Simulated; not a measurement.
# Ni4Sb8Br4, a composed functional: a self-consistent calculation at fixed positions

Program: an electronic-structure code (development build), plane waves with its own PAW datasets. The cell is a known structure type with other elements put in, at an estimated volume. It was generated, and needn't be a real material.

## Input

Lengths are in Å, energies in eV and positions fractional. Keys for the starting density, mixing and convergence are left out.

```yaml
crystal:
  lattice:
    - [7.98583748, 0.0, 0.0]
    - [0.0, 4.71590238, 0.0]
    - [-2.71586472, 0.0, 10.59021621]
  atoms:
    - { symbol: Ni, position: [0.5369, 0.1431, 0.2492] }
    - { symbol: Ni, position: [0.9631, 0.6431, 0.2508] }
    - { symbol: Ni, position: [0.4631, 0.8569, 0.7508] }
    - { symbol: Ni, position: [0.0369, 0.3569, 0.7492] }
    - { symbol: Sb, position: [0.936, 0.2836, 0.3573] }
    - { symbol: Sb, position: [0.564, 0.7836, 0.1427] }
    - { symbol: Sb, position: [0.064, 0.7164, 0.6427] }
    - { symbol: Sb, position: [0.436, 0.2164, 0.8573] }
    - { symbol: Br, position: [0.295, 0.8936, 0.3872] }
    - { symbol: Br, position: [0.205, 0.3936, 0.1128] }
    - { symbol: Br, position: [0.705, 0.1064, 0.6128] }
    - { symbol: Br, position: [0.795, 0.6064, 0.8872] }
    - { symbol: Sb, position: [0.6351, 0.4997, 0.3603] }
    - { symbol: Sb, position: [0.8649, 0.9997, 0.1397] }
    - { symbol: Sb, position: [0.3649, 0.5003, 0.6397] }
    - { symbol: Sb, position: [0.1351, 0.0003, 0.8603] }
kpoints:
  mp_grid: { grid: [3, 4, 2], shift: [0.5, 0.0, 0.5] }
magnetization:
  spin_polarized: false
scf:
  occupations: { method: fermi_dirac }
  lower_state_search: "off"
hamiltonian:
  pseudopotentials: { kind: paw }
  xc: { exchange: r2scan, correlation: pbe }
basis:
  ecutwfc: 500
```

## Result

- Free energy: -86524.2493 eV per cell, -5407.7656 eV per atom (its zero depends on the PAW datasets)
- Energy extrapolated to zero smearing: -86524.0551 eV per cell
- Valence electrons: 220
- k-points at the start of the run: 9
- Spin: not polarised

Electrons near each atom are the smooth valence density's integral over a sphere (radii in Å: Ni 1.38, Sb 1.40, Br 1.40). The spheres may overlap, only waves up to 11 Å⁻¹ are summed, and the values aren't ionic charges.

| Atom | Electrons |
|---|---|
| Ni 1 | 18.17 |
| Ni 2 | 18.17 |
| Ni 3 | 18.17 |
| Ni 4 | 18.17 |
| Sb 5 | 13.47 |
| Sb 6 | 13.47 |
| Sb 7 | 13.47 |
| Sb 8 | 13.47 |
| Br 9 | 6.02 |
| Br 10 | 6.02 |
| Br 11 | 6.02 |
| Br 12 | 6.02 |
| Sb 13 | 13.43 |
| Sb 14 | 13.43 |
| Sb 15 | 13.43 |
| Sb 16 | 13.43 |

Long-wave Fourier components of the smooth valence density, as its integral over the cell times exp(-iG·r), in electrons:

| h k l | d, Å | Re | Im |
|---|---|---|---|
| 1 0 -1 | 7.149 | -51.1 | 0.00 |
| 1 0 1 | 5.617 | 42.3 | 0.00 |
| 0 0 2 | 5.295 | -81.7 | 0.00 |
| 0 1 1 | 4.308 | 23.6 | 0.00 |
| 0 1 -1 | 4.308 | 23.6 | 0.00 |
| 1 1 0 | 4.027 | -20.6 | 0.00 |
| 1 -1 0 | 4.027 | -20.6 | 0.00 |
| 1 1 -1 | 3.937 | -32.1 | 0.00 |
| 1 -1 -1 | 3.937 | 32.1 | 0.00 |
| 2 0 0 | 3.868 | 63.6 | 0.00 |
| 1 1 1 | 3.612 | -1.81 | 0.00 |
| 1 -1 1 | 3.612 | 1.81 | 0.00 |
| 2 0 -2 | 3.575 | -62.2 | 0.00 |
| 1 0 -3 | 3.563 | 13.1 | 0.00 |

This state isn't known to be the ground state.
